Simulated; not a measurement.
# P6Hg6La2, PBE: a self-consistent calculation at fixed positions

Program: an electronic-structure code (development build), plane waves with its own PAW datasets. The cell is a known structure type with other elements put in, then strained and with its atoms displaced. It was generated, and needn't be a real material.

## Input

Lengths are in Å, energies in eV and positions fractional. Keys for the starting density, mixing and convergence are left out.

```yaml
crystal:
  lattice:
    - [2.211038, 3.786042, -0.016837]
    - [-2.186325, 3.771774, 0.007205]
    - [-0.118731, -0.027463, 21.810027]
  atoms:
    - { symbol: P, position: [0.338213, 0.259584, 0.58882] }
    - { symbol: P, position: [0.648776, 0.711151, 0.082711] }
    - { symbol: P, position: [0.310996, 0.336159, 0.914491] }
    - { symbol: P, position: [0.667214, 0.620693, 0.424852] }
    - { symbol: Hg, position: [0.384936, 0.296122, 0.124943] }
    - { symbol: Hg, position: [0.645364, 0.677913, 0.623116] }
    - { symbol: Hg, position: [0.343483, 0.284729, 0.375634] }
    - { symbol: Hg, position: [0.672685, 0.698677, 0.866598] }
    - { symbol: Hg, position: [0.331957, 0.366656, 0.739132] }
    - { symbol: Hg, position: [0.717715, 0.636917, 0.245192] }
    - { symbol: P, position: [0.303103, 0.347587, 0.256784] }
    - { symbol: P, position: [0.651826, 0.660858, 0.748158] }
    - { symbol: La, position: [0.952479, 0.015899, 0.993225] }
    - { symbol: La, position: [0.891534, 0.009765, 0.500233] }
kpoints:
  mp_grid: { grid: [5, 5, 1], shift: [0.0, 0.5, 0.5] }
magnetization:
  spin_polarized: false
scf:
  occupations: { method: fermi_dirac }
  lower_state_search: "off"
hamiltonian:
  pseudopotentials: { kind: paw }
  xc: pbe
basis:
  ecutwfc: 420
```

## Result

- Free energy: -99918.0975 eV per cell, -7137.0070 eV per atom (its zero depends on the PAW datasets)
- Energy extrapolated to zero smearing: -99918.0782 eV per cell
- Valence electrons: 172
- k-points at the start of the run: 13
- Spin: not polarised

Electrons near each atom are the smooth valence density's integral over a sphere (radii in Å: P 1.39, Hg 1.40, La 1.40). The spheres may overlap, only waves up to 11 Å⁻¹ are summed, and the values aren't ionic charges.

| Atom | Electrons |
|---|---|
| P 1 | 4.57 |
| P 2 | 4.46 |
| P 3 | 4.43 |
| P 4 | 4.45 |
| Hg 5 | 18.57 |
| Hg 6 | 18.66 |
| Hg 7 | 18.56 |
| Hg 8 | 18.57 |
| Hg 9 | 18.69 |
| Hg 10 | 18.71 |
| P 11 | 4.62 |
| P 12 | 4.60 |
| La 13 | 8.13 |
| La 14 | 8.20 |

Long-wave Fourier components of the smooth valence density, as its integral over the cell times exp(-iG·r), in electrons:

| h k l | d, Å | Re | Im |
|---|---|---|---|
| 0 0 1 | 21.809 | -2.06 | 1.49 |
| 0 0 2 | 10.905 | -19.6 | -3.08 |
| 0 0 3 | 7.270 | -0.17 | -0.45 |
| 0 0 4 | 5.452 | -19.0 | 3.79 |
| 0 0 5 | 4.362 | -0.14 | -2.68 |
| 1 0 0 | 3.811 | -43.4 | 8.82 |
| 0 1 0 | 3.790 | -33.8 | -2.46 |
| 1 1 0 | 3.779 | -45.3 | 5.46 |
| 1 0 -1 | 3.761 | 7.58 | 3.62 |
| 1 0 1 | 3.748 | -4.77 | -1.19 |
| 0 1 1 | 3.739 | -15.7 | -0.20 |
| 0 1 -1 | 3.729 | 18.3 | 4.16 |
| 1 1 -1 | 3.725 | -7.42 | -1.81 |
| 1 1 1 | 3.722 | 10.0 | 5.39 |

This state isn't known to be the ground state.
